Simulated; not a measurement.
# Zn, r2SCAN: a self-consistent calculation at fixed positions

Program: an electronic-structure code (development build), plane waves with its own PAW datasets. The system is an isolated atom, molecule or cluster in a periodic box.

## Input

Lengths are in Å, energies in eV and positions fractional. Keys for the starting density, mixing and convergence are left out.

```yaml
crystal:
  lattice:
    - [8.74666, 0.0, 0.0]
    - [0.0, 11.138672, 0.0]
    - [0.0, 0.0, 10.442604]
  atoms:
    - { symbol: Zn, position: [0.248437, 0.973079, 0.540871] }
kpoints:
  mp_grid: { grid: [1, 1, 1], shift: [0.0, 0.0, 0.0] }
magnetization:
  spin_polarized: false
scf:
  occupations: { method: gaussian, width: 0.0286 }
  lower_state_search: "off"
hamiltonian:
  pseudopotentials: { kind: paw }
  xc: r2scan
basis:
  ecutwfc: 500
```

## Result

- Free energy: -3324.2012 eV per cell, -3324.2012 eV per atom (its zero depends on the PAW datasets)
- Energy extrapolated to zero smearing: -3324.2012 eV per cell
- Valence electrons: 12
- k-points at the start of the run: 1
- Spin: not polarised

Electrons near each atom are the smooth valence density's integral over a sphere (radii in Å: Zn 1.40). The spheres may overlap, only waves up to 11 Å⁻¹ are summed, and the values aren't ionic charges.

| Atom | Electrons |
|---|---|
| Zn 1 | 10.83 |

Long-wave Fourier components of the smooth valence density, as its integral over the cell times exp(-iG·r), in electrons:

| h k l | d, Å | Re | Im |
|---|---|---|---|
| 0 1 0 | 11.139 | 11.4 | 1.95 |
| 0 0 1 | 10.443 | -11.2 | 2.94 |
| 1 0 0 | 8.747 | 0.11 | -11.4 |
| 0 1 1 | 7.618 | -11.2 | 0.98 |
| 0 1 -1 | 7.618 | -10.2 | -4.63 |
| 1 1 0 | 6.879 | 1.96 | -10.9 |
| 1 -1 0 | 6.879 | -1.75 | -10.9 |
| 1 0 1 | 6.705 | 2.69 | 10.7 |
| 1 0 -1 | 6.705 | -2.90 | 10.6 |
| 1 1 1 | 5.745 | 0.83 | 10.7 |
| 1 1 -1 | 5.745 | -4.51 | 9.68 |
| 1 -1 1 | 5.745 | 4.32 | 9.77 |
| 1 -1 -1 | 5.745 | -1.04 | 10.6 |
| 0 2 0 | 5.569 | 10.0 | 3.52 |

This state isn't known to be the ground state.
